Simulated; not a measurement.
# SrCoCrO2, a composed functional: a self-consistent calculation at fixed positions

Program: an electronic-structure code (development build), plane waves with its own PAW datasets. The cell is a crystal's, with a point defect. It was generated, and needn't be a real material.

## Input

Lengths are in Å, energies in eV and positions fractional. Keys for the starting density, mixing and convergence are left out.

```yaml
crystal:
  lattice:
    - [4.008479, -0.003763, -0.005375]
    - [-0.003763, 3.823945, -0.021632]
    - [-0.005375, -0.021632, 4.004027]
  atoms:
    - { symbol: Sr, position: [0.999155, 0.975021, 0.984428] }
    - { symbol: Co, position: [0.460028, 0.506794, 0.50369], spin: -3.0 }
    - { symbol: Cr, position: [0.52116, 0.419184, 0.012389], spin: 3.0 }
    - { symbol: O, position: [0.046938, 0.524377, 0.456569] }
    - { symbol: O, position: [0.59734, 0.053647, 0.496586] }
kpoints:
  mp_grid: { grid: [5, 5, 5], shift: [0, 0, 0] }
magnetization:
  spin_polarized: true
scf:
  occupations: { method: fermi_dirac, width: 0.0603 }
hamiltonian:
  pseudopotentials: { kind: paw }
  xc:
    exchange: hjs_pbesol
    correlation: pbesol
    exx: { coeff: 0.164, omega: 0.169 }
basis:
  ecutwfc: 420
```

## Result

- Free energy: -13074.9711 eV per cell, -2614.9942 eV per atom (its zero depends on the PAW datasets)
- Energy extrapolated to zero smearing: -13074.9673 eV per cell
- Valence electrons: 53
- k-points at the start of the run: 63
- Spin: collinear
- Total spin moment of the cell: about 2.9 μB

Electrons near each atom are the smooth valence density's integral over a sphere (radii in Å: Sr 1.40, Co 1.39, Cr 1.40, O 0.95). The spheres may overlap, only waves up to 11 Å⁻¹ are summed, and the values aren't ionic charges. The spin moments are the program's own, from other spheres that don't overlap.

| Atom | Electrons | Spin moment, μB |
|---|---|---|
| Sr 1 | 8.26 | 0.12 |
| Co 2 | 18.44 | -1.48 |
| Cr 3 | 14.01 | 3.24 |
| O 4 | 5.75 | -0.10 |
| O 5 | 5.69 | -0.05 |

Long-wave Fourier components of the smooth valence density, as its integral over the cell times exp(-iG·r), in electrons:

| h k l | d, Å | Re | Im |
|---|---|---|---|
| 1 0 0 | 4.008 | -17.7 | -0.55 |
| 0 0 1 | 4.004 | -7.15 | -1.41 |
| 0 1 0 | 3.824 | -17.7 | -4.60 |
| 1 0 -1 | 2.837 | 6.68 | 3.20 |
| 1 0 1 | 2.829 | 6.42 | 2.76 |
| 0 1 -1 | 2.781 | 8.56 | -5.21 |
| 1 -1 0 | 2.769 | 14.6 | -0.70 |
| 1 1 0 | 2.764 | 18.1 | 11.8 |
| 0 1 1 | 2.750 | 7.95 | -1.66 |
| 1 1 -1 | 2.285 | 4.32 | -4.19 |
| 1 -1 1 | 2.284 | 5.56 | -8.51 |
| 1 -1 -1 | 2.271 | 5.97 | -10.6 |
| 1 1 1 | 2.264 | 5.41 | -2.39 |
| 2 0 0 | 2.004 | 20.9 | -1.54 |

This state isn't known to be the ground state.
